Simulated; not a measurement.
# Ni2Sb4, revPBE: a self-consistent calculation at fixed positions

Program: an electronic-structure code (development build), plane waves with its own PAW datasets. The cell is a known structure type with other elements put in, then strained and with its atoms displaced. It was generated, and needn't be a real material.

## Input

Lengths are in Å, energies in eV and positions fractional. Keys for the starting density, mixing and convergence are left out.

```yaml
crystal:
  lattice:
    - [4.992305, 0.017846, 0.016003]
    - [0.021734, 6.139717, 0.027469]
    - [0.011919, 0.016799, 3.687134]
  atoms:
    - { symbol: Ni, position: [0.959853, 0.028094, 0.891317] }
    - { symbol: Ni, position: [0.531104, 0.544582, 0.472496] }
    - { symbol: Sb, position: [0.177317, 0.358932, 0.013884] }
    - { symbol: Sb, position: [0.761013, 0.597675, 0.031305] }
    - { symbol: Sb, position: [0.663658, 0.157533, 0.435403] }
    - { symbol: Sb, position: [0.274965, 0.856323, 0.478793] }
kpoints:
  mp_grid: { grid: [4, 3, 5], shift: [0.5, 0.0, 0.5] }
magnetization:
  spin_polarized: false
scf:
  occupations: { method: fermi_dirac }
  lower_state_search: "off"
hamiltonian:
  pseudopotentials: { kind: paw }
  xc: revpbe
basis:
  ecutwfc: 420
```

## Result

- Free energy: -37645.9029 eV per cell, -6274.3172 eV per atom (its zero depends on the PAW datasets)
- Energy extrapolated to zero smearing: -37645.8558 eV per cell
- Valence electrons: 96
- k-points at the start of the run: 30
- Spin: not polarised

Electrons near each atom are the smooth valence density's integral over a sphere (radii in Å: Ni 1.38, Sb 1.40). The spheres may overlap, only waves up to 11 Å⁻¹ are summed, and the values aren't ionic charges.

| Atom | Electrons |
|---|---|
| Ni 1 | 18.04 |
| Ni 2 | 18.75 |
| Sb 3 | 13.33 |
| Sb 4 | 13.77 |
| Sb 5 | 13.35 |
| Sb 6 | 13.30 |

Long-wave Fourier components of the smooth valence density, as its integral over the cell times exp(-iG·r), in electrons:

| h k l | d, Å | Re | Im |
|---|---|---|---|
| 0 1 0 | 6.139 | -3.22 | -1.51 |
| 1 0 0 | 4.992 | -2.15 | 6.82 |
| 1 1 0 | 3.887 | 23.3 | -9.91 |
| 1 -1 0 | 3.860 | 18.9 | 3.35 |
| 0 0 1 | 3.687 | -2.44 | -1.49 |
| 0 1 1 | 3.173 | 0.90 | 2.51 |
| 0 1 -1 | 3.148 | -0.20 | -18.0 |
| 0 2 0 | 3.070 | 20.2 | -11.4 |
| 1 0 1 | 2.975 | 34.5 | 14.6 |
| 1 0 -1 | 2.957 | 32.1 | -9.75 |
| 1 1 1 | 2.689 | -23.4 | 7.18 |
| 1 -1 -1 | 2.667 | 22.3 | -0.91 |
| 1 -1 1 | 2.665 | 13.7 | 15.3 |
| 1 1 -1 | 2.661 | -21.9 | -4.18 |

This state isn't known to be the ground state.
